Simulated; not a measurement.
# Cu2Sc2O4, a composed functional: a self-consistent calculation at fixed positions

Program: an electronic-structure code (development build), plane waves with its own PAW datasets. The cell matches entry 4000162 of the Crystallography Open Database, at 0.983 times its volume per atom.

## Input

Lengths are in Å, energies in eV and positions fractional. Keys for the starting density, mixing and convergence are left out.

```yaml
crystal:
  lattice:
    - [3.19977359, 0.0, 0.0]
    - [-1.5998868, 2.77108228, 0.0]
    - [0.0, 0.0, 11.33969854]
  atoms:
    - { symbol: Cu, position: [0.3333, 0.6667, 0.25] }
    - { symbol: Cu, position: [0.6666, 0.3333, 0.75] }
    - { symbol: Sc, position: [0.0, 0.0, 0.0] }
    - { symbol: Sc, position: [0.0, 0.0, 0.5] }
    - { symbol: O, position: [0.3333, 0.6667, 0.08953] }
    - { symbol: O, position: [0.6666, 0.3333, 0.58953] }
    - { symbol: O, position: [0.3333, 0.6667, 0.41047] }
    - { symbol: O, position: [0.6667, 0.3334, 0.91047] }
kpoints:
  mp_grid: { grid: [6, 6, 2], shift: [0.0, 0.0, 0.5] }
magnetization:
  spin_polarized: false
scf:
  occupations: { method: fermi_dirac }
  lower_state_search: "off"
hamiltonian:
  pseudopotentials: { kind: paw }
  xc: { exchange: { rpbe: 0.23, rpw86: 0.77 }, correlation: pbesol }
basis:
  ecutwfc: 420
```

## Result

- Free energy: -19922.4590 eV per cell, -2490.3074 eV per atom (its zero depends on the PAW datasets)
- Energy extrapolated to zero smearing: -19922.4590 eV per cell
- Valence electrons: 84
- k-points at the start of the run: 36
- Spin: not polarised

Electrons near each atom are the smooth valence density's integral over a sphere (radii in Å: Cu 1.40, Sc 1.40, O 0.95). The spheres may overlap, only waves up to 11 Å⁻¹ are summed, and the values aren't ionic charges.

| Atom | Electrons |
|---|---|
| Cu 1 | 19.08 |
| Cu 2 | 19.08 |
| Sc 3 | 10.04 |
| Sc 4 | 10.04 |
| O 5 | 5.81 |
| O 6 | 5.81 |
| O 7 | 5.81 |
| O 8 | 5.81 |

Long-wave Fourier components of the smooth valence density, as its integral over the cell times exp(-iG·r), in electrons:

| h k l | d, Å | Re | Im |
|---|---|---|---|
| 0 0 2 | 5.670 | -7.14 | 0.00 |
| 0 0 4 | 2.835 | 29.6 | 0.00 |
| 1 -1 0 | 2.771 | -10.8 | -0.01 |
| 1 0 0 | 2.771 | -10.8 | -0.01 |
| 0 1 0 | 2.771 | -10.8 | 0.00 |
| 1 -1 1 | 2.692 | 31.6 | 0.01 |
| 1 -1 -1 | 2.692 | -31.6 | -0.01 |
| 1 0 1 | 2.692 | -31.6 | -0.01 |
| 1 0 -1 | 2.692 | 31.6 | 0.01 |
| 0 1 1 | 2.692 | 31.6 | 0.00 |
| 0 1 -1 | 2.692 | -31.6 | 0.00 |
| 1 -1 2 | 2.490 | 20.4 | 0.00 |
| 1 -1 -2 | 2.490 | 20.4 | 0.00 |
| 1 0 2 | 2.490 | 20.4 | 0.01 |

This state isn't known to be the ground state.
